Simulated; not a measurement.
# Ni3IrAs4Se4, PBE: a self-consistent calculation at fixed positions

Program: an electronic-structure code (development build), plane waves with its own PAW datasets. The cell is a crystal's, with a point defect. It was generated, and needn't be a real material.

## Input

Lengths are in Å, energies in eV and positions fractional. Keys for the starting density, mixing and convergence are left out.

```yaml
crystal:
  lattice:
    - [5.99282, -0.00612, -0.001585]
    - [-0.00612, 5.990042, 0.001444]
    - [-0.001585, 0.001444, 5.984792]
  atoms:
    - { symbol: Ni, position: [0.987395, 0.984786, 0.997158] }
    - { symbol: Ir, position: [0.504047, 0.010297, 0.492864] }
    - { symbol: Ni, position: [0.515246, 0.494861, 0.997841] }
    - { symbol: Ni, position: [0.982475, 0.514971, 0.491758] }
    - { symbol: As, position: [0.618863, 0.640449, 0.622049] }
    - { symbol: As, position: [0.887214, 0.37024, 0.124096] }
    - { symbol: As, position: [0.109747, 0.870936, 0.369395] }
    - { symbol: As, position: [0.354093, 0.118787, 0.885836] }
    - { symbol: Se, position: [0.373752, 0.37489, 0.381998] }
    - { symbol: Se, position: [0.115776, 0.62996, 0.891764] }
    - { symbol: Se, position: [0.875193, 0.125827, 0.618779] }
    - { symbol: Se, position: [0.626092, 0.891995, 0.128341] }
kpoints:
  mp_grid: { grid: [3, 3, 3], shift: [0.0, 0.0, 0.5] }
magnetization:
  spin_polarized: false
scf:
  occupations: { method: methfessel_paxton, width: 0.0439 }
  lower_state_search: "off"
hamiltonian:
  pseudopotentials: { kind: paw }
  xc: pbe
basis:
  ecutwfc: 420
```

## Result

- Free energy: -70758.4643 eV per cell, -5896.5387 eV per atom (its zero depends on the PAW datasets)
- Energy extrapolated to zero smearing: -70758.4640 eV per cell
- Valence electrons: 195
- k-points at the start of the run: 14
- Spin: not polarised

Electrons near each atom are the smooth valence density's integral over a sphere (radii in Å: Ni 1.38, Ir 1.40, As 1.40, Se 1.40). The spheres may overlap, only waves up to 11 Å⁻¹ are summed, and the values aren't ionic charges.

| Atom | Electrons |
|---|---|
| Ni 1 | 17.92 |
| Ir 2 | 16.25 |
| Ni 3 | 17.62 |
| Ni 4 | 17.76 |
| As 5 | 14.07 |
| As 6 | 13.98 |
| As 7 | 14.02 |
| As 8 | 13.97 |
| Se 9 | 15.13 |
| Se 10 | 15.07 |
| Se 11 | 15.13 |
| Se 12 | 15.18 |

Long-wave Fourier components of the smooth valence density, as its integral over the cell times exp(-iG·r), in electrons:

| h k l | d, Å | Re | Im |
|---|---|---|---|
| 1 0 0 | 5.993 | 5.05 | 4.36 |
| 0 1 0 | 5.990 | 0.67 | 1.99 |
| 0 0 1 | 5.985 | 2.75 | -3.37 |
| 1 -1 0 | 4.241 | 3.45 | -2.24 |
| 1 0 -1 | 4.236 | -0.53 | -2.52 |
| 0 1 1 | 4.235 | 2.46 | 1.83 |
| 1 0 1 | 4.234 | -0.12 | -1.14 |
| 0 1 -1 | 4.233 | 4.16 | 1.76 |
| 1 1 0 | 4.232 | 0.90 | 5.29 |
| 1 -1 -1 | 3.461 | 20.4 | -3.45 |
| 1 -1 1 | 3.459 | 20.4 | 1.19 |
| 1 1 -1 | 3.456 | 18.5 | -2.90 |
| 1 1 1 | 3.455 | 25.7 | 3.09 |
| 2 0 0 | 2.996 | 52.6 | 1.83 |

This state isn't known to be the ground state.
